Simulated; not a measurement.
# In2, revPBE0: a self-consistent calculation at fixed positions

Program: an electronic-structure code (development build), plane waves with its own PAW datasets. The system is an isolated atom, molecule or cluster in a periodic box.

## Input

Lengths are in Å, energies in eV and positions fractional. Keys for the starting density, mixing and convergence are left out.

```yaml
crystal:
  lattice:
    - [12.80349, 0.0, 0.0]
    - [0.0, 9.796385, 0.0]
    - [0.0, 0.0, 10.148066]
  atoms:
    - { symbol: In, position: [0.38012208, 0.497395688, 0.507260743], spin: 2.0 }
    - { symbol: In, position: [0.61987792, 0.502604312, 0.492739257], spin: 2.0 }
kpoints:
  mp_grid: { grid: [1, 1, 1], shift: [0, 0, 0] }
magnetization:
  spin_polarized: true
scf:
  occupations: { method: fermi_dirac, width: 0.0786 }
hamiltonian:
  pseudopotentials: { kind: paw }
  xc: revpbe0
basis:
  ecutwfc: 420
```

## Result

- Free energy: -11208.0755 eV per cell, -5604.0377 eV per atom (its zero depends on the PAW datasets)
- Energy extrapolated to zero smearing: -11208.0754 eV per cell
- Valence electrons: 26
- k-points at the start of the run: 1
- Spin: collinear
- Total spin moment of the cell: about 2.0 μB

Electrons near each atom are the smooth valence density's integral over a sphere (radii in Å: In 1.40). The spheres may overlap, only waves up to 11 Å⁻¹ are summed, and the values aren't ionic charges. The spin moments are the program's own, from other spheres that don't overlap.

| Atom | Electrons | Spin moment, μB |
|---|---|---|
| In 1 | 11.27 | 0.28 |
| In 2 | 11.27 | 0.28 |

Long-wave Fourier components of the smooth valence density, as its integral over the cell times exp(-iG·r), in electrons:

| h k l | d, Å | Re | Im |
|---|---|---|---|
| 1 0 0 | 12.803 | -18.2 | 0.00 |
| 0 0 1 | 10.148 | -24.4 | 0.00 |
| 0 1 0 | 9.796 | -24.4 | 0.00 |
| 1 0 1 | 7.953 | 17.9 | 0.00 |
| 1 0 -1 | 7.953 | 16.4 | 0.00 |
| 1 1 0 | 7.780 | 16.9 | 0.00 |
| 1 -1 0 | 7.780 | 17.4 | 0.00 |
| 0 1 1 | 7.048 | 23.3 | 0.00 |
| 0 1 -1 | 7.048 | 22.8 | 0.00 |
| 2 0 0 | 6.402 | 1.44 | 0.00 |
| 1 1 1 | 6.174 | -16.8 | 0.00 |
| 1 1 -1 | 6.174 | -15.1 | 0.00 |
| 1 -1 1 | 6.174 | -16.9 | 0.00 |
| 1 -1 -1 | 6.174 | -15.9 | 0.00 |

This state isn't known to be the ground state.
